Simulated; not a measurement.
# Sb2Ti, PBE with spin-orbit coupling: a self-consistent calculation at fixed positions

Program: an electronic-structure code (development build), plane waves with its own PAW datasets. The cell is a known structure type with other elements put in, then strained and with its atoms displaced. It was generated, and needn't be a real material.

## Input

Lengths are in Å, energies in eV and positions fractional. Keys for the starting density, mixing and convergence are left out.

```yaml
crystal:
  lattice:
    - [-0.023875, 3.065741, 3.1301]
    - [3.084827, 0.04621, 3.060015]
    - [3.134924, 3.045754, -0.003887]
  atoms:
    - { symbol: Sb, position: [0.229897, 0.177679, 0.242312] }
    - { symbol: Sb, position: [0.686615, 0.681587, 0.824027] }
    - { symbol: Ti, position: [0.973159, 0.018882, 0.994373] }
kpoints:
  mp_grid: { grid: [5, 5, 5], shift: [0.5, 0.0, 0.0] }
magnetization:
  noncollinear: true
  spin_orbit: true
scf:
  occupations: { method: fermi_dirac }
hamiltonian:
  pseudopotentials: { kind: paw_fr }
  xc: pbe
basis:
  ecutwfc: 420
```

## Result

- Free energy: -15470.9139 eV per cell, -5156.9713 eV per atom (its zero depends on the PAW datasets)
- Energy extrapolated to zero smearing: -15470.8741 eV per cell
- Valence electrons: 42
- k-points at the start of the run: 63
- Spin: spinor wavefunctions, with every site's spin moment under 0.01 μB

Electrons near each atom are the smooth valence density's integral over a sphere (radii in Å: Sb 1.40, Ti 1.40). The spheres may overlap, only waves up to 11 Å⁻¹ are summed, and the values aren't ionic charges.

| Atom | Electrons |
|---|---|
| Sb 1 | 13.52 |
| Sb 2 | 13.55 |
| Ti 3 | 11.66 |

Long-wave Fourier components of the smooth valence density, as its integral over the cell times exp(-iG·r), in electrons:

| h k l | d, Å | Re | Im |
|---|---|---|---|
| 1 0 0 | 3.603 | 5.64 | 0.69 |
| 0 0 1 | 3.572 | 13.4 | -0.75 |
| 1 1 1 | 3.568 | 6.00 | -0.62 |
| 0 1 0 | 3.496 | 8.45 | -0.95 |
| 0 1 1 | 3.121 | -9.65 | -4.80 |
| 1 1 0 | 3.096 | -6.21 | -11.5 |
| 1 0 1 | 3.032 | -10.5 | 0.57 |
| 1 0 -1 | 2.225 | 16.5 | 6.31 |
| 2 1 1 | 2.190 | 14.6 | 10.3 |
| 1 1 2 | 2.184 | 16.9 | 4.04 |
| 1 2 1 | 2.172 | 12.9 | 10.1 |
| 1 -1 0 | 2.165 | 17.6 | -0.79 |
| 0 1 -1 | 2.143 | 15.2 | 6.66 |
| 0 1 2 | 1.889 | -0.99 | -0.48 |

This state isn't known to be the ground state.
